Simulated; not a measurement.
# SrS6B2Sn, PBE: a self-consistent calculation at fixed positions

Program: an electronic-structure code (development build), plane waves with its own PAW datasets. The cell is a known structure type with other elements put in, then strained and with its atoms displaced. It was generated, and needn't be a real material.

## Input

Lengths are in Å, energies in eV and positions fractional. Keys for the starting density, mixing and convergence are left out.

```yaml
crystal:
  lattice:
    - [2.939042, 5.129928, -0.019246]
    - [-2.957907, 5.14082, 0.021989]
    - [-2.998264, 1.719024, 6.743094]
  atoms:
    - { symbol: Sr, position: [0.004972, 0.996655, 0.005288] }
    - { symbol: S, position: [0.461245, 0.215614, 0.73694] }
    - { symbol: S, position: [0.324057, 0.722432, 0.736884] }
    - { symbol: S, position: [0.956005, 0.589309, 0.739329] }
    - { symbol: S, position: [0.539822, 0.784415, 0.260355] }
    - { symbol: S, position: [0.6762, 0.277489, 0.262515] }
    - { symbol: S, position: [0.050574, 0.403579, 0.262594] }
    - { symbol: B, position: [0.259945, 0.474898, 0.78618] }
    - { symbol: B, position: [0.737492, 0.518573, 0.217101] }
    - { symbol: Sn, position: [0.499348, 0.999889, 0.499211] }
kpoints:
  mp_grid: { grid: [4, 4, 3], shift: [0.0, 0.0, 0.0] }
magnetization:
  spin_polarized: false
scf:
  occupations: { method: fermi_dirac }
  lower_state_search: "off"
hamiltonian:
  pseudopotentials: { kind: paw }
  xc: pbe
basis:
  ecutwfc: 420
```

## Result

- Free energy: -15290.9012 eV per cell, -1529.0901 eV per atom (its zero depends on the PAW datasets)
- Energy extrapolated to zero smearing: -15290.8806 eV per cell
- Valence electrons: 66
- k-points at the start of the run: 26
- Spin: not polarised

Electrons near each atom are the smooth valence density's integral over a sphere (radii in Å: Sr 1.40, S 1.32, B 1.15, Sn 1.40). The spheres may overlap, only waves up to 11 Å⁻¹ are summed, and the values aren't ionic charges.

| Atom | Electrons |
|---|---|
| Sr 1 | 7.96 |
| S 2 | 5.81 |
| S 3 | 5.80 |
| S 4 | 5.88 |
| S 5 | 5.82 |
| S 6 | 5.86 |
| S 7 | 5.83 |
| B 8 | 4.62 |
| B 9 | 4.62 |
| Sn 10 | 12.28 |

Long-wave Fourier components of the smooth valence density, as its integral over the cell times exp(-iG·r), in electrons:

| h k l | d, Å | Re | Im |
|---|---|---|---|
| 0 0 1 | 6.721 | -5.26 | -0.34 |
| 0 1 1 | 4.979 | -8.70 | -0.16 |
| 1 1 0 | 4.976 | -8.21 | -0.15 |
| 1 0 0 | 4.936 | -8.32 | -0.42 |
| 1 1 1 | 4.577 | 5.73 | -0.29 |
| 1 0 -1 | 4.577 | 6.23 | -0.06 |
| 0 1 0 | 4.544 | 6.32 | -0.10 |
| 0 1 2 | 3.615 | 24.1 | -0.13 |
| 1 1 -1 | 3.597 | 24.2 | 0.21 |
| 1 0 1 | 3.566 | 23.8 | -0.19 |
| 0 0 2 | 3.361 | -7.81 | -0.26 |
| 1 0 -2 | 3.183 | -1.09 | 0.10 |
| 1 1 2 | 3.172 | -1.23 | -0.55 |
| 0 1 -1 | 3.150 | -0.94 | 0.41 |

This state isn't known to be the ground state.
